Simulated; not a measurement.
# Ni4Si4, PBE: a self-consistent calculation at fixed positions

Program: an electronic-structure code (development build), plane waves with its own PAW datasets. The cell is a known structure type with other elements put in, at an estimated volume. It was generated, and needn't be a real material.

## Input

Lengths are in Å, energies in eV and positions fractional. Keys for the starting density, mixing and convergence are left out.

```yaml
crystal:
  lattice:
    - [4.508368, 0.0, 0.0]
    - [0.0, 4.488715, 0.0]
    - [2.130921, 0.0, 4.891805]
  atoms:
    - { symbol: Ni, position: [0.2, 0.8501, 0.1006], spin: 2, spin_axis: [0.79865, 0.4009, -0.44881] }
    - { symbol: Ni, position: [0.3, 0.3501, 0.3994], spin: 2, spin_axis: [0.40598, 0.03982, 0.91301] }
    - { symbol: Ni, position: [0.8, 0.1499, 0.8994], spin: 2, spin_axis: [0.20545, -0.06267, -0.97666] }
    - { symbol: Ni, position: [0.7, 0.6499, 0.6006], spin: 2, spin_axis: [0.95233, 0.05796, -0.29952] }
    - { symbol: Si, position: [0.197, 0.862, 0.606] }
    - { symbol: Si, position: [0.303, 0.362, 0.894] }
    - { symbol: Si, position: [0.803, 0.138, 0.394] }
    - { symbol: Si, position: [0.697, 0.638, 0.106] }
kpoints:
  mp_grid: { grid: [4, 4, 4], shift: [0.0, 0.0, 0.5] }
magnetization:
  noncollinear: true
  spin_orbit: false
scf:
  occupations: { method: fermi_dirac, width: 0.0499 }
hamiltonian:
  pseudopotentials: { kind: paw }
  xc: pbe
basis:
  ecutwfc: 420
```

## Result

- Free energy: -25904.6065 eV per cell, -3238.0758 eV per atom (its zero depends on the PAW datasets)
- Energy extrapolated to zero smearing: -25904.5860 eV per cell
- Valence electrons: 88
- k-points at the start of the run: 64
- Spin: spinor wavefunctions, with every site's spin moment under 0.01 μB

Electrons near each atom are the smooth valence density's integral over a sphere (radii in Å: Ni 1.38, Si 1.40). The spheres may overlap, only waves up to 11 Å⁻¹ are summed, and the values aren't ionic charges.

| Atom | Electrons |
|---|---|
| Ni 1 | 17.95 |
| Ni 2 | 17.95 |
| Ni 3 | 17.95 |
| Ni 4 | 17.95 |
| Si 5 | 3.61 |
| Si 6 | 3.61 |
| Si 7 | 3.61 |
| Si 8 | 3.61 |

Long-wave Fourier components of the smooth valence density, as its integral over the cell times exp(-iG·r), in electrons:

| h k l | d, Å | Re | Im |
|---|---|---|---|
| 1 0 1 | 4.055 | -16.6 | 0.00 |
| 0 1 1 | 3.307 | 24.3 | 0.00 |
| 0 1 -1 | 3.307 | 24.3 | 0.00 |
| 1 1 0 | 3.041 | 10.9 | 0.00 |
| 1 -1 0 | 3.041 | 10.9 | 0.00 |
| 1 1 1 | 3.009 | 38.9 | 0.00 |
| 1 -1 1 | 3.009 | -38.9 | 0.00 |
| 1 0 -1 | 2.674 | 39.3 | 0.00 |
| 0 0 2 | 2.446 | 15.1 | 0.00 |
| 1 1 -1 | 2.297 | 21.5 | 0.00 |
| 1 -1 -1 | 2.297 | -21.5 | 0.00 |
| 1 1 2 | 2.257 | -22.6 | 0.00 |
| 1 -1 2 | 2.257 | -22.6 | 0.00 |
| 0 2 0 | 2.244 | -14.2 | 0.00 |

This state isn't known to be the ground state.
